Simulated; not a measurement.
# Nb2Br2O2, a composed functional: a self-consistent calculation at fixed positions

Program: an electronic-structure code (development build), plane waves with its own PAW datasets. The cell is a known structure type with other elements put in, then strained and with its atoms displaced. It was generated, and needn't be a real material.

## Input

Lengths are in Å, energies in eV and positions fractional. Keys for the starting density, mixing and convergence are left out.

```yaml
crystal:
  lattice:
    - [4.106175, 0.001054, -0.016113]
    - [0.00092, 3.583815, -0.02266]
    - [-0.033719, -0.054315, 8.545516]
  atoms:
    - { symbol: Nb, position: [0.988501, 0.517053, 0.1123] }
    - { symbol: Nb, position: [0.548197, 0.977666, 0.878996] }
    - { symbol: Br, position: [0.066973, 0.987062, 0.33014] }
    - { symbol: Br, position: [0.497297, 0.50569, 0.703677] }
    - { symbol: O, position: [0.0475, 0.001199, 0.972878] }
    - { symbol: O, position: [0.519774, 0.509688, 0.056708] }
kpoints:
  mp_grid: { grid: [5, 5, 2], shift: [0.5, 0.0, 0.0] }
magnetization:
  spin_polarized: false
scf:
  occupations: { method: gaussian, width: 0.1832 }
  lower_state_search: "off"
hamiltonian:
  pseudopotentials: { kind: paw }
  xc: { exchange: r2scan, correlation: pbe }
basis:
  ecutwfc: 500
```

## Result

- Free energy: -15851.1272 eV per cell, -2641.8545 eV per atom (its zero depends on the PAW datasets)
- Energy extrapolated to zero smearing: -15851.0808 eV per cell
- Valence electrons: 52
- k-points at the start of the run: 26
- Spin: not polarised

Electrons near each atom are the smooth valence density's integral over a sphere (radii in Å: Nb 1.40, Br 1.40, O 0.95). The spheres may overlap, only waves up to 11 Å⁻¹ are summed, and the values aren't ionic charges.

| Atom | Electrons |
|---|---|
| Nb 1 | 11.42 |
| Nb 2 | 11.55 |
| Br 3 | 6.22 |
| Br 4 | 6.50 |
| O 5 | 5.77 |
| O 6 | 5.77 |

Long-wave Fourier components of the smooth valence density, as its integral over the cell times exp(-iG·r), in electrons:

| h k l | d, Å | Re | Im |
|---|---|---|---|
| 0 0 1 | 8.545 | 23.8 | -0.04 |
| 0 0 2 | 4.272 | 4.56 | -0.11 |
| 1 0 0 | 4.106 | -0.29 | 0.56 |
| 1 0 -1 | 3.712 | 2.16 | 17.2 |
| 1 0 1 | 3.690 | -2.22 | -12.8 |
| 0 1 0 | 3.584 | 0.04 | 2.71 |
| 0 1 -1 | 3.320 | -0.72 | -4.64 |
| 0 1 1 | 3.290 | -0.65 | 7.51 |
| 1 0 -2 | 2.972 | 2.25 | 5.01 |
| 1 0 2 | 2.949 | 2.60 | -4.87 |
| 0 0 3 | 2.848 | 2.98 | -3.76 |
| 0 1 -2 | 2.763 | 0.97 | -19.4 |
| 0 1 2 | 2.729 | 0.65 | 19.4 |
| 1 1 0 | 2.700 | 0.62 | -1.70 |

This state isn't known to be the ground state.
